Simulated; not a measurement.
# O6Cr2, BLYP: a self-consistent calculation at fixed positions

Program: an electronic-structure code (development build), plane waves with its own PAW datasets. The cell matches entry 1535017 of the Crystallography Open Database, at 1.000 times its volume per atom.

## Input

Lengths are in Å, energies in eV and positions fractional. Keys for the starting density, mixing and convergence are left out.

```yaml
crystal:
  lattice:
    - [2.3945, 4.2785, 0.0]
    - [2.3945, -4.2785, 0.0]
    - [0.0, 0.0, -5.743]
  atoms:
    - { symbol: O, position: [0.142, 0.458, 0.75] }
    - { symbol: O, position: [0.458, 0.142, 0.25] }
    - { symbol: Cr, position: [0.9, 0.1, 0.75] }
    - { symbol: Cr, position: [0.1, 0.9, 0.25] }
    - { symbol: O, position: [0.883, 0.883, 0.0] }
    - { symbol: O, position: [0.883, 0.883, 0.5] }
    - { symbol: O, position: [0.658, 0.208, 0.75] }
    - { symbol: O, position: [0.208, 0.658, 0.25] }
kpoints:
  mp_grid: { grid: [4, 4, 3], shift: [0.0, 0.0, 0.5] }
magnetization:
  spin_polarized: false
scf:
  occupations: { method: gaussian, width: 0.0581 }
  lower_state_search: "off"
hamiltonian:
  pseudopotentials: { kind: paw }
  xc: blyp
basis:
  ecutwfc: 420
```

## Result

- Free energy: -10181.4512 eV per cell, -1272.6814 eV per atom (its zero depends on the PAW datasets)
- Energy extrapolated to zero smearing: -10181.4512 eV per cell
- Valence electrons: 64
- k-points at the start of the run: 14
- Spin: not polarised

Electrons near each atom are the smooth valence density's integral over a sphere (radii in Å: O 0.95, Cr 1.40). The spheres may overlap, only waves up to 11 Å⁻¹ are summed, and the values aren't ionic charges.

| Atom | Electrons |
|---|---|
| O 1 | 5.76 |
| O 2 | 5.76 |
| Cr 3 | 17.04 |
| Cr 4 | 17.04 |
| O 5 | 5.73 |
| O 6 | 5.73 |
| O 7 | 5.74 |
| O 8 | 5.74 |

Long-wave Fourier components of the smooth valence density, as its integral over the cell times exp(-iG·r), in electrons:

| h k l | d, Å | Re | Im |
|---|---|---|---|
| 1 -1 0 | 4.279 | 3.15 | 0.00 |
| 0 1 0 | 4.179 | 21.9 | 0.95 |
| 1 0 0 | 4.179 | 21.9 | 0.95 |
| 1 -1 1 | 3.431 | -24.5 | 0.00 |
| 1 -1 -1 | 3.431 | 24.5 | 0.00 |
| 0 1 1 | 3.379 | 17.6 | -3.72 |
| 0 1 -1 | 3.379 | -17.6 | 3.72 |
| 1 0 1 | 3.379 | -17.6 | 3.72 |
| 1 0 -1 | 3.379 | 17.6 | -3.72 |
| 0 0 2 | 2.872 | -26.3 | 0.00 |
| 1 -2 0 | 2.451 | 5.96 | -13.5 |
| 2 -1 0 | 2.451 | 5.96 | 13.5 |
| 1 1 0 | 2.394 | 15.3 | 17.2 |
| 1 -1 2 | 2.384 | 12.7 | 0.00 |

This state isn't known to be the ground state.
